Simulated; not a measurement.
# Y2O4Cr2, a composed functional: a self-consistent calculation at fixed positions

Program: an electronic-structure code (development build), plane waves with its own PAW datasets. The cell is a known structure type with other elements put in, at an estimated volume. It was generated, and needn't be a real material.

## Input

Lengths are in Å, energies in eV and positions fractional. Keys for the starting density, mixing and convergence are left out.

```yaml
crystal:
  lattice:
    - [1.76416985, 3.05562861, 0.0]
    - [-1.76416985, 3.05562861, 0.0]
    - [0.0, 0.0, 11.36961755]
  atoms:
    - { symbol: "Y", position: [0.0, 0.0, 0.0] }
    - { symbol: "Y", position: [0.0, 0.0, 0.5] }
    - { symbol: O, position: [0.3333, 0.3334, 0.0905] }
    - { symbol: O, position: [0.6666, 0.6667, 0.5905] }
    - { symbol: O, position: [0.3333, 0.3334, 0.4095] }
    - { symbol: O, position: [0.6667, 0.6667, 0.9095] }
    - { symbol: Cr, position: [0.3333, 0.3334, 0.25] }
    - { symbol: Cr, position: [0.6666, 0.6667, 0.75] }
kpoints:
  mp_grid: { grid: [6, 6, 2], shift: [0.0, 0.0, 0.0] }
magnetization:
  spin_polarized: false
scf:
  occupations: { method: fermi_dirac }
  lower_state_search: "off"
hamiltonian:
  pseudopotentials: { kind: paw }
  xc: { exchange: b88, correlation: lda }
basis:
  ecutwfc: 420
```

## Result

- Free energy: -16944.2845 eV per cell, -2118.0356 eV per atom (its zero depends on the PAW datasets)
- Energy extrapolated to zero smearing: -16944.0416 eV per cell
- Valence electrons: 74
- k-points at the start of the run: 40
- Spin: not polarised

Electrons near each atom are the smooth valence density's integral over a sphere (radii in Å: Y 1.40, O 0.95, Cr 1.40). The spheres may overlap, only waves up to 11 Å⁻¹ are summed, and the values aren't ionic charges.

| Atom | Electrons |
|---|---|
| Y 1 | 9.04 |
| Y 2 | 9.05 |
| O 3 | 5.83 |
| O 4 | 5.83 |
| O 5 | 5.83 |
| O 6 | 5.83 |
| Cr 7 | 13.82 |
| Cr 8 | 13.82 |

Long-wave Fourier components of the smooth valence density, as its integral over the cell times exp(-iG·r), in electrons:

| h k l | d, Å | Re | Im |
|---|---|---|---|
| 0 0 2 | 5.685 | 1.71 | 0.00 |
| 0 1 0 | 3.056 | -7.77 | 0.01 |
| 1 0 0 | 3.056 | -7.77 | 0.00 |
| 1 1 0 | 3.056 | -7.76 | 0.00 |
| 0 1 1 | 2.951 | -24.3 | 0.01 |
| 0 1 -1 | 2.951 | 24.3 | -0.01 |
| 1 0 1 | 2.951 | -24.3 | -0.01 |
| 1 0 -1 | 2.951 | 24.3 | 0.01 |
| 1 1 1 | 2.951 | 24.3 | 0.00 |
| 1 1 -1 | 2.951 | -24.3 | 0.00 |
| 0 0 4 | 2.842 | 17.2 | 0.00 |
| 0 1 2 | 2.692 | 14.3 | 0.00 |
| 0 1 -2 | 2.692 | 14.3 | 0.00 |
| 1 0 2 | 2.692 | 14.3 | 0.00 |

This state isn't known to be the ground state.
